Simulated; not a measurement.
# O2Br3Li7, r2SCAN: a self-consistent calculation at fixed positions

Program: an electronic-structure code (development build), plane waves with its own PAW datasets. The cell is strained, with displaced atoms. It was generated, and needn't be a real material.

## Input

Lengths are in Å, energies in eV and positions fractional. Keys for the starting density, mixing and convergence are left out.

```yaml
crystal:
  lattice:
    - [0.073973, 4.057513, -0.053321]
    - [3.914487, 0.073973, -0.097112]
    - [2.254277, 2.208528, -10.91129]
  atoms:
    - { symbol: O, position: [0.08594, 0.080611, 0.826905] }
    - { symbol: O, position: [0.886516, 0.908278, 0.198074] }
    - { symbol: Br, position: [0.317087, 0.290527, 0.383713] }
    - { symbol: Br, position: [0.689049, 0.670531, 0.626288] }
    - { symbol: Li, position: [0.632684, 0.108904, 0.804621] }
    - { symbol: Li, position: [0.066406, 0.625242, 0.814823] }
    - { symbol: Li, position: [0.424755, 0.873433, 0.183558] }
    - { symbol: Li, position: [0.885028, 0.4151, 0.184629] }
    - { symbol: Li, position: [0.029717, 0.95861, 0.993432] }
    - { symbol: Br, position: [0.503432, 0.504259, 0.994368] }
    - { symbol: Li, position: [0.193879, 0.19145, 0.623809] }
    - { symbol: Li, position: [0.82517, 0.819268, 0.372108] }
kpoints:
  mp_grid: { grid: [5, 5, 2], shift: [0.5, 0.0, 0.0] }
magnetization:
  spin_polarized: false
scf:
  occupations: { method: gaussian, width: 0.0124 }
  lower_state_search: "off"
hamiltonian:
  pseudopotentials: { kind: paw }
  xc: r2scan
basis:
  ecutwfc: 500
```

## Result

- Free energy: -10967.9033 eV per cell, -913.9919 eV per atom (its zero depends on the PAW datasets)
- Energy extrapolated to zero smearing: -10967.9033 eV per cell
- Valence electrons: 54
- k-points at the start of the run: 26
- Spin: not polarised

Electrons near each atom are the smooth valence density's integral over a sphere (radii in Å: O 0.95, Br 1.40, Li 1.40). The spheres may overlap, only waves up to 11 Å⁻¹ are summed, and the values aren't ionic charges.

| Atom | Electrons |
|---|---|
| O 1 | 5.72 |
| O 2 | 5.69 |
| Br 3 | 6.17 |
| Br 4 | 6.17 |
| Li 5 | 3.12 |
| Li 6 | 3.33 |
| Li 7 | 3.02 |
| Li 8 | 3.16 |
| Li 9 | 3.30 |
| Br 10 | 6.19 |
| Li 11 | 2.64 |
| Li 12 | 2.95 |

Long-wave Fourier components of the smooth valence density, as its integral over the cell times exp(-iG·r), in electrons:

| h k l | d, Å | Re | Im |
|---|---|---|---|
| 0 0 1 | 10.824 | 4.96 | 0.28 |
| 0 0 2 | 5.412 | -6.46 | 1.60 |
| 1 0 1 | 4.003 | 5.49 | 0.87 |
| 1 0 0 | 3.967 | 5.09 | 1.56 |
| 0 1 1 | 3.880 | 5.09 | 0.71 |
| 0 1 0 | 3.815 | 5.47 | 1.12 |
| 0 0 3 | 3.608 | -3.23 | 2.11 |
| 1 0 2 | 3.573 | -0.11 | -0.94 |
| 0 1 2 | 3.509 | -0.86 | 1.14 |
| 1 0 -1 | 3.498 | -0.43 | -0.58 |
| 0 1 -1 | 3.370 | -0.65 | 1.52 |
| 1 0 3 | 2.997 | -12.1 | 0.74 |
| 0 1 3 | 2.973 | -12.2 | 1.16 |
| 1 0 -2 | 2.923 | -11.7 | -4.41 |

This state isn't known to be the ground state.
